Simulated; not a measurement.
# In4S8Zn2, a composed functional: a self-consistent calculation at fixed positions

Program: an electronic-structure code (development build), plane waves with its own PAW datasets. The cell is strained, with displaced atoms. It was generated, and needn't be a real material.

## Input

Lengths are in Å, energies in eV and positions fractional. Keys for the starting density, mixing and convergence are left out.

```yaml
crystal:
  lattice:
    - [3.943019, 0.071998, 0.06316]
    - [-1.909157, 3.205977, 0.025206]
    - [0.40488, 0.420333, 25.12675]
  atoms:
    - { symbol: In, position: [0.981901, 0.014726, 0.251194] }
    - { symbol: In, position: [0.973576, 0.988743, 0.745321] }
    - { symbol: S, position: [0.311076, 0.705692, 0.19997] }
    - { symbol: S, position: [0.674307, 0.327789, 0.80148] }
    - { symbol: Zn, position: [0.296563, 0.643353, 0.596476] }
    - { symbol: Zn, position: [0.673715, 0.353833, 0.407182] }
    - { symbol: S, position: [0.348569, 0.669036, 0.935362] }
    - { symbol: S, position: [0.670567, 0.353582, 0.063048] }
    - { symbol: In, position: [0.307283, 0.649957, 0.09303] }
    - { symbol: In, position: [0.69688, 0.3582, 0.909646] }
    - { symbol: S, position: [0.316601, 0.652461, 0.690686] }
    - { symbol: S, position: [0.667917, 0.306085, 0.306601] }
    - { symbol: S, position: [0.340821, 0.67046, 0.436865] }
    - { symbol: S, position: [0.656723, 0.36742, 0.559612] }
kpoints:
  mp_grid: { grid: [5, 6, 1], shift: [0.0, 0.5, 0.5] }
magnetization:
  spin_polarized: false
scf:
  occupations: { method: fermi_dirac }
  lower_state_search: "off"
hamiltonian:
  pseudopotentials: { kind: paw }
  xc: { exchange: r2scan, correlation: pbe }
basis:
  ecutwfc: 500
```

## Result

- Free energy: -36351.6392 eV per cell, -2596.5457 eV per atom (its zero depends on the PAW datasets)
- Energy extrapolated to zero smearing: -36351.5725 eV per cell
- Valence electrons: 124
- k-points at the start of the run: 15
- Spin: not polarised

Electrons near each atom are the smooth valence density's integral over a sphere (radii in Å: In 1.40, S 1.32, Zn 1.40). The spheres may overlap, only waves up to 11 Å⁻¹ are summed, and the values aren't ionic charges.

| Atom | Electrons |
|---|---|
| In 1 | 11.45 |
| In 2 | 11.39 |
| S 3 | 5.43 |
| S 4 | 5.39 |
| Zn 5 | 11.25 |
| Zn 6 | 11.29 |
| S 7 | 5.67 |
| S 8 | 5.61 |
| In 9 | 11.65 |
| In 10 | 11.71 |
| S 11 | 5.42 |
| S 12 | 5.40 |
| S 13 | 5.33 |
| S 14 | 5.26 |

Long-wave Fourier components of the smooth valence density, as its integral over the cell times exp(-iG·r), in electrons:

| h k l | d, Å | Re | Im |
|---|---|---|---|
| 0 0 1 | 25.106 | 0.67 | -0.08 |
| 0 0 2 | 12.553 | -7.65 | -0.69 |
| 0 0 3 | 8.369 | 2.59 | 0.25 |
| 0 0 4 | 6.277 | -4.26 | 2.11 |
| 0 0 5 | 5.021 | -1.71 | -0.94 |
| 0 0 6 | 4.184 | -58.0 | 0.56 |
| 0 0 7 | 3.587 | -0.88 | 0.69 |
| 1 0 0 | 3.422 | -8.54 | 1.66 |
| 1 0 1 | 3.411 | 1.02 | 1.59 |
| 1 0 -1 | 3.371 | 0.50 | 0.01 |
| 1 0 2 | 3.340 | -50.2 | -3.59 |
| 1 -1 0 | 3.312 | -14.3 | 0.94 |
| 1 -1 1 | 3.288 | -1.51 | 1.21 |
| 1 -1 -1 | 3.280 | -0.07 | -0.40 |

This state isn't known to be the ground state.
